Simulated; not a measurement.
# Pd4Ta2, a composed functional: a self-consistent calculation at fixed positions

Program: an electronic-structure code (development build), plane waves with its own PAW datasets. The cell is disordered. It was generated, and needn't be a real material.

## Input

Lengths are in Å, energies in eV and positions fractional. Keys for the starting density, mixing and convergence are left out.

```yaml
crystal:
  lattice:
    - [4.887521, 0.570382, 0.386036]
    - [-0.68878, 4.307704, 0.441923]
    - [-0.620754, -0.754883, 4.412195]
  atoms:
    - { symbol: Pd, position: [0.18396, 0.105712, 0.03369] }
    - { symbol: Pd, position: [0.723432, 0.016424, 0.228074] }
    - { symbol: Pd, position: [0.394301, 0.61509, 0.072729] }
    - { symbol: Pd, position: [0.422616, 0.771255, 0.581275] }
    - { symbol: Ta, position: [0.658593, 0.278833, 0.738874] }
    - { symbol: Ta, position: [0.970778, 0.534845, 0.347603] }
kpoints:
  mp_grid: { grid: [4, 4, 4], shift: [0.5, 0.5, 0.5] }
magnetization:
  spin_polarized: false
scf:
  occupations: { method: fermi_dirac }
  lower_state_search: "off"
hamiltonian:
  pseudopotentials: { kind: paw }
  xc:
    exchange: { pbe: { weight: 1.0, kappa: 0.56, mu: 0.1029 } }
    correlation: pbe
basis:
  ecutwfc: 420
```

## Result

- Free energy: -47032.3428 eV per cell, -7838.7238 eV per atom (its zero depends on the PAW datasets)
- Energy extrapolated to zero smearing: -47032.2671 eV per cell
- Valence electrons: 98
- k-points at the start of the run: 32
- Spin: not polarised

Electrons near each atom are the smooth valence density's integral over a sphere (radii in Å: Pd 1.40, Ta 1.40). The spheres may overlap, only waves up to 11 Å⁻¹ are summed, and the values aren't ionic charges.

| Atom | Electrons |
|---|---|
| Pd 1 | 17.64 |
| Pd 2 | 17.96 |
| Pd 3 | 18.14 |
| Pd 4 | 17.92 |
| Ta 5 | 11.41 |
| Ta 6 | 11.36 |

Long-wave Fourier components of the smooth valence density, as the integral over the cell of the density times exp(-iG·r), in electrons:

| h k l | d, Å | Re | Im |
|---|---|---|---|
| 1 0 0 | 4.917 | -17.3 | -5.31 |
| 0 0 1 | 4.500 | 10.7 | -15.2 |
| 0 1 0 | 4.377 | 6.29 | 6.46 |
| 1 0 -1 | 3.462 | -2.67 | -2.66 |
| 1 -1 0 | 3.333 | -9.24 | 20.8 |
| 0 1 -1 | 3.214 | 2.56 | -6.35 |
| 1 1 0 | 3.210 | 12.1 | -8.94 |
| 1 0 1 | 3.194 | 5.80 | -21.7 |
| 0 1 1 | 3.067 | 7.87 | -15.6 |
| 1 1 -1 | 2.728 | -4.40 | -8.90 |
| 1 -1 -1 | 2.703 | 7.63 | 2.77 |
| 1 -1 1 | 2.654 | 30.1 | -2.92 |
| 1 1 1 | 2.512 | 16.1 | 6.78 |
| 2 0 0 | 2.458 | -5.23 | 4.21 |

This state isn't known to be the ground state.
